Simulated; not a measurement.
# O5Cr2Ga2, PBE: a self-consistent calculation at fixed positions

Program: an electronic-structure code (development build), plane waves with its own PAW datasets. The cell is a crystal's, with a point defect. It was generated, and needn't be a real material.

## Input

Lengths are in Å, energies in eV and positions fractional. Keys for the starting density, mixing and convergence are left out.

```yaml
crystal:
  lattice:
    - [2.463716, 4.03977, 0.108714]
    - [-2.208778, 3.892581, 0.108566]
    - [-0.084836, -2.521656, 4.507809]
  atoms:
    - { symbol: O, position: [0.569539, 0.983484, 0.728101] }
    - { symbol: O, position: [0.167235, 0.586791, 0.724495] }
    - { symbol: O, position: [0.951652, 0.203164, 0.714446] }
    - { symbol: O, position: [0.795162, 0.451653, 0.289178] }
    - { symbol: O, position: [0.019018, 0.805146, 0.25666] }
    - { symbol: Cr, position: [0.362135, 0.386829, 0.104772] }
    - { symbol: Cr, position: [0.634502, 0.619961, 0.885709] }
    - { symbol: Ga, position: [0.151058, 0.176437, 0.460655] }
    - { symbol: Ga, position: [0.826818, 0.831807, 0.509739] }
kpoints:
  mp_grid: { grid: [5, 5, 4], shift: [0.0, 0.0, 0.5] }
magnetization:
  spin_polarized: false
scf:
  occupations: { method: fermi_dirac }
  lower_state_search: "off"
hamiltonian:
  pseudopotentials: { kind: paw }
  xc: pbe
basis:
  ecutwfc: 420
```

## Result

- Free energy: -17151.0151 eV per cell, -1905.6683 eV per atom (its zero depends on the PAW datasets)
- Energy extrapolated to zero smearing: -17150.8905 eV per cell
- Valence electrons: 84
- k-points at the start of the run: 50
- Spin: not polarised

Electrons near each atom are the smooth valence density's integral over a sphere (radii in Å: O 0.95, Cr 1.40, Ga 1.40). The spheres may overlap, only waves up to 11 Å⁻¹ are summed, and the values aren't ionic charges.

| Atom | Electrons |
|---|---|
| O 1 | 5.88 |
| O 2 | 5.94 |
| O 3 | 5.87 |
| O 4 | 6.05 |
| O 5 | 5.86 |
| Cr 6 | 13.59 |
| Cr 7 | 13.75 |
| Ga 8 | 14.57 |
| Ga 9 | 15.60 |

Long-wave Fourier components of the smooth valence density, as its integral over the cell times exp(-iG·r), in electrons:

| h k l | d, Å | Re | Im |
|---|---|---|---|
| 0 0 1 | 4.575 | -7.74 | 3.76 |
| 1 0 0 | 3.988 | 5.75 | 4.06 |
| 0 1 0 | 3.791 | -7.19 | 1.60 |
| 1 1 -1 | 3.748 | 1.82 | 4.89 |
| 1 1 0 | 3.510 | -9.66 | 1.51 |
| 1 0 -1 | 3.502 | -14.1 | 2.62 |
| 0 1 -1 | 3.357 | -12.9 | -3.13 |
| 1 0 1 | 2.675 | -25.1 | -6.36 |
| 0 1 1 | 2.617 | -22.3 | 3.88 |
| 1 1 -2 | 2.525 | -30.2 | 0.57 |
| 2 1 -1 | 2.361 | 23.5 | -2.60 |
| 1 -1 0 | 2.333 | 23.2 | 2.66 |
| 1 1 1 | 2.315 | 13.0 | -1.29 |
| 0 0 2 | 2.288 | 0.42 | 1.14 |

This state isn't known to be the ground state.
